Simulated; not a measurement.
# Sr2ZrMgF8, a composed functional: a self-consistent calculation at fixed positions

Program: an electronic-structure code (development build), plane waves with its own PAW datasets. The cell is a crystal's, with a point defect. It was generated, and needn't be a real material.

## Input

Lengths are in Å, energies in eV and positions fractional. Keys for the starting density, mixing and convergence are left out.

```yaml
crystal:
  lattice:
    - [3.936421, 0.01347, -0.015721]
    - [1.943425, -7.282047, -0.012672]
    - [0.022514, -0.003745, -5.803522]
  atoms:
    - { symbol: Sr, position: [0.370053, 0.322311, 0.934672] }
    - { symbol: Sr, position: [0.678263, 0.677208, 0.463466] }
    - { symbol: Zr, position: [0.888872, 0.169013, 0.397733] }
    - { symbol: Mg, position: [0.158043, 0.817658, 0.91023] }
    - { symbol: F, position: [0.847108, 0.328908, 0.689888] }
    - { symbol: F, position: [0.147969, 0.670741, 0.181813] }
    - { symbol: F, position: [0.009688, 0.939362, 0.561389] }
    - { symbol: F, position: [0.973438, 0.029458, 0.074291] }
    - { symbol: F, position: [0.809335, 0.399459, 0.209186] }
    - { symbol: F, position: [0.195543, 0.569671, 0.735776] }
    - { symbol: F, position: [0.386446, 0.166433, 0.389817] }
    - { symbol: F, position: [0.595109, 0.825679, 0.880016] }
kpoints:
  mp_grid: { grid: [5, 3, 3], shift: [0.5, 0.0, 0.0] }
magnetization:
  spin_polarized: false
scf:
  occupations: { method: cold, width: 0.0202 }
  lower_state_search: "off"
hamiltonian:
  pseudopotentials: { kind: paw }
  xc: { exchange: r2scan, correlation: pbe }
basis:
  ecutwfc: 500
```

## Result

- Free energy: -19726.3517 eV per cell, -1643.8626 eV per atom (its zero depends on the PAW datasets)
- Energy extrapolated to zero smearing: -19726.3518 eV per cell
- Valence electrons: 98
- k-points at the start of the run: 23
- Spin: not polarised

Electrons near each atom are the smooth valence density's integral over a sphere (radii in Å: Sr 1.40, Zr 1.40, Mg 1.40, F 0.96). The spheres may overlap, only waves up to 11 Å⁻¹ are summed, and the values aren't ionic charges.

| Atom | Electrons |
|---|---|
| Sr 1 | 8.14 |
| Sr 2 | 7.98 |
| Zr 3 | 10.97 |
| Mg 4 | 10.36 |
| F 5 | 6.82 |
| F 6 | 6.79 |
| F 7 | 6.84 |
| F 8 | 6.82 |
| F 9 | 6.83 |
| F 10 | 6.81 |
| F 11 | 6.89 |
| F 12 | 6.82 |

Long-wave Fourier components of the smooth valence density, as its integral over the cell times exp(-iG·r), in electrons:

| h k l | d, Å | Re | Im |
|---|---|---|---|
| 0 1 0 | 7.289 | 2.81 | -0.39 |
| 0 0 1 | 5.803 | 0.36 | 0.46 |
| 0 1 1 | 4.543 | -10.8 | 6.65 |
| 0 1 -1 | 4.537 | 8.05 | 11.9 |
| 1 0 0 | 3.807 | 17.1 | -0.60 |
| 1 1 0 | 3.794 | 17.1 | 0.66 |
| 0 2 0 | 3.644 | -13.2 | 2.27 |
| 1 0 1 | 3.194 | 4.72 | -14.4 |
| 1 1 1 | 3.187 | -0.25 | 6.76 |
| 1 0 -1 | 3.172 | -7.47 | -8.69 |
| 1 1 -1 | 3.164 | 7.38 | 8.75 |
| 0 2 1 | 3.088 | -16.8 | 15.2 |
| 0 2 -1 | 3.084 | 15.6 | 16.2 |
| 1 -1 0 | 3.069 | -3.47 | -0.98 |

This state isn't known to be the ground state.
